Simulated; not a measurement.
# RhMnSn, r2SCAN: a self-consistent calculation at fixed positions

Program: an electronic-structure code (development build), plane waves with its own PAW datasets. The cell is a crystal's, with a point defect. It was generated, and needn't be a real material.

## Input

Lengths are in Å, energies in eV and positions fractional. Keys for the starting density, mixing and convergence are left out.

```yaml
crystal:
  lattice:
    - [-0.00284, 3.116174, 3.117525]
    - [3.115766, 0.004493, 3.110192]
    - [3.122835, 3.115911, -0.002576]
  atoms:
    - { symbol: Rh, position: [0.204661, 0.298478, 0.229579] }
    - { symbol: Mn, position: [0.024059, 0.009558, 0.991501] }
    - { symbol: Sn, position: [0.534512, 0.538606, 0.441074] }
kpoints:
  mp_grid: { grid: [5, 5, 5], shift: [0.5, 0.5, 0.0] }
magnetization:
  spin_polarized: false
scf:
  occupations: { method: fermi_dirac, width: 0.1081 }
  lower_state_search: "off"
hamiltonian:
  pseudopotentials: { kind: paw }
  xc: r2scan
basis:
  ecutwfc: 500
```

## Result

- Free energy: -16355.9380 eV per cell, -5451.9793 eV per atom (its zero depends on the PAW datasets)
- Energy extrapolated to zero smearing: -16355.8085 eV per cell
- Valence electrons: 46
- k-points at the start of the run: 63
- Spin: not polarised

Electrons near each atom are the smooth valence density's integral over a sphere (radii in Å: Rh 1.40, Mn 1.40, Sn 1.40). The spheres may overlap, only waves up to 11 Å⁻¹ are summed, and the values aren't ionic charges.

| Atom | Electrons |
|---|---|
| Rh 1 | 16.40 |
| Mn 2 | 14.18 |
| Sn 3 | 12.35 |

Long-wave Fourier components of the smooth valence density, as its integral over the cell times exp(-iG·r), in electrons:

| h k l | d, Å | Re | Im |
|---|---|---|---|
| 1 0 0 | 3.603 | 5.67 | -11.4 |
| 0 0 1 | 3.602 | 4.24 | -14.9 |
| 1 1 1 | 3.598 | 0.62 | 11.2 |
| 0 1 0 | 3.591 | -1.34 | -10.1 |
| 0 1 1 | 3.121 | 8.03 | 2.96 |
| 1 1 0 | 3.115 | 6.82 | -5.73 |
| 1 0 1 | 3.114 | 8.70 | -4.24 |
| 1 0 -1 | 2.208 | 20.5 | -3.76 |
| 1 1 2 | 2.206 | 21.3 | 2.58 |
| 2 1 1 | 2.204 | 20.5 | -1.35 |
| 1 -1 0 | 2.203 | 20.4 | 3.63 |
| 1 2 1 | 2.201 | 21.1 | -5.18 |
| 0 1 -1 | 2.201 | 19.9 | -7.52 |
| 0 1 2 | 1.883 | 3.14 | 3.93 |

This state isn't known to be the ground state.
